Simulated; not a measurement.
# WCrBa2Cl6, PBE: a self-consistent calculation at fixed positions

Program: an electronic-structure code (development build), plane waves with its own PAW datasets. The cell is a known structure type with other elements put in, at an estimated volume. It was generated, and needn't be a real material.

## Input

Lengths are in Å, energies in eV and positions fractional. Keys for the starting density, mixing and convergence are left out.

```yaml
crystal:
  lattice:
    - [-3.468622, 3.468622, 4.897297]
    - [3.468622, -3.468622, 4.897297]
    - [3.468622, 3.468622, -4.897297]
  atoms:
    - { symbol: W, position: [0.0, 0.0, 0.0] }
    - { symbol: Cr, position: [0.5, 0.5, 0.0] }
    - { symbol: Ba, position: [0.75, 0.25, 0.5] }
    - { symbol: Ba, position: [0.25, 0.75, 0.5] }
    - { symbol: Cl, position: [0.24, 0.238, 0.478] }
    - { symbol: Cl, position: [0.238, 0.76, 0.998] }
    - { symbol: Cl, position: [0.76, 0.762, 0.522] }
    - { symbol: Cl, position: [0.762, 0.24, 0.002] }
    - { symbol: Cl, position: [0.236, 0.236, 0.0] }
    - { symbol: Cl, position: [0.764, 0.764, 0.0] }
kpoints:
  mp_grid: { grid: [3, 3, 4], shift: [0.5, 0.5, 0.0] }
magnetization:
  spin_polarized: false
scf:
  occupations: { method: fermi_dirac }
  lower_state_search: "off"
hamiltonian:
  pseudopotentials: { kind: paw }
  xc: pbe
basis:
  ecutwfc: 420
```

## Result

- Free energy: -32146.1136 eV per cell, -3214.6114 eV per atom (its zero depends on the PAW datasets)
- Energy extrapolated to zero smearing: -32145.8916 eV per cell
- Valence electrons: 90
- k-points at the start of the run: 19
- Spin: not polarised

Electrons near each atom are the smooth valence density's integral over a sphere (radii in Å: W 1.40, Cr 1.40, Ba 1.40, Cl 1.28). The spheres may overlap, only waves up to 11 Å⁻¹ are summed, and the values aren't ionic charges.

| Atom | Electrons |
|---|---|
| W 1 | 12.97 |
| Cr 2 | 13.06 |
| Ba 3 | 7.30 |
| Ba 4 | 7.30 |
| Cl 5 | 6.36 |
| Cl 6 | 6.36 |
| Cl 7 | 6.36 |
| Cl 8 | 6.36 |
| Cl 9 | 6.38 |
| Cl 10 | 6.38 |

Long-wave Fourier components of the smooth valence density, as its integral over the cell times exp(-iG·r), in electrons:

| h k l | d, Å | Re | Im |
|---|---|---|---|
| 0 1 0 | 5.661 | 1.80 | 0.00 |
| 0 1 -1 | 5.661 | 1.80 | 0.00 |
| 1 0 0 | 5.661 | 1.80 | 0.00 |
| 1 0 -1 | 5.661 | 1.80 | 0.00 |
| 0 0 1 | 4.905 | 21.2 | 0.00 |
| 1 -1 0 | 4.905 | 21.2 | 0.00 |
| 1 1 -1 | 4.897 | 21.2 | 0.00 |
| 1 -1 1 | 3.469 | 19.1 | 0.00 |
| 1 -1 -1 | 3.469 | 19.1 | 0.00 |
| 0 2 -1 | 3.466 | 19.2 | 0.00 |
| 1 1 0 | 3.466 | 19.2 | 0.00 |
| 1 1 -2 | 3.466 | 19.2 | 0.00 |
| 2 0 -1 | 3.466 | 19.2 | 0.00 |
| 0 1 1 | 2.958 | -2.52 | 0.00 |

This state isn't known to be the ground state.
